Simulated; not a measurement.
# Hg2Se2S, BLYP: a self-consistent calculation at fixed positions

Program: an electronic-structure code (development build), plane waves with its own PAW datasets. The cell is a crystal's, with a point defect. It was generated, and needn't be a real material.

## Input

Lengths are in Å, energies in eV and positions fractional. Keys for the starting density, mixing and convergence are left out.

```yaml
crystal:
  lattice:
    - [-3.167505, 6.397885, 3.19287]
    - [3.119211, 0.005038, 3.134499]
    - [3.136732, 3.189798, -0.012484]
  atoms:
    - { symbol: Hg, position: [0.019519, 0.04596, 0.967835] }
    - { symbol: Hg, position: [0.515525, 0.497291, 0.960759] }
    - { symbol: Se, position: [0.120808, 0.348069, 0.248042] }
    - { symbol: Se, position: [0.62706, 0.873521, 0.179655] }
    - { symbol: S, position: [0.164104, 0.665044, 0.609835] }
kpoints:
  mp_grid: { grid: [3, 5, 5], shift: [0.0, 0.5, 0.0] }
magnetization:
  spin_polarized: false
scf:
  occupations: { method: fermi_dirac }
  lower_state_search: "off"
hamiltonian:
  pseudopotentials: { kind: paw }
  xc: blyp
basis:
  ecutwfc: 420
```

## Result

- Free energy: -39546.2117 eV per cell, -7909.2423 eV per atom (its zero depends on the PAW datasets)
- Energy extrapolated to zero smearing: -39546.1880 eV per cell
- Valence electrons: 78
- k-points at the start of the run: 38
- Spin: not polarised

Electrons near each atom are the smooth valence density's integral over a sphere (radii in Å: Hg 1.40, Se 1.40, S 1.32). The spheres may overlap, only waves up to 11 Å⁻¹ are summed, and the values aren't ionic charges.

| Atom | Electrons |
|---|---|
| Hg 1 | 18.72 |
| Hg 2 | 18.54 |
| Se 3 | 15.12 |
| Se 4 | 14.94 |
| S 5 | 5.35 |

Long-wave Fourier components of the smooth valence density, as its integral over the cell times exp(-iG·r), in electrons:

| h k l | d, Å | Re | Im |
|---|---|---|---|
| 1 0 0 | 7.354 | 3.01 | -4.48 |
| 1 0 1 | 3.838 | -3.46 | 5.18 |
| 0 1 0 | 3.789 | -0.92 | -2.51 |
| 0 1 1 | 3.780 | 1.43 | -5.70 |
| 2 0 0 | 3.677 | 26.8 | -33.5 |
| 0 0 1 | 3.659 | 30.6 | -14.5 |
| 1 1 1 | 3.639 | 17.2 | 20.9 |
| 1 -1 0 | 3.632 | 26.8 | 24.8 |
| 2 0 1 | 3.193 | 7.27 | -4.12 |
| 1 1 0 | 3.155 | 4.01 | -5.85 |
| 1 -1 -1 | 3.140 | 6.19 | 3.50 |
| 2 1 1 | 2.911 | -0.83 | -4.27 |
| 1 0 -1 | 2.905 | -4.88 | 5.21 |
| 2 -1 0 | 2.899 | -0.48 | 4.46 |

This state isn't known to be the ground state.
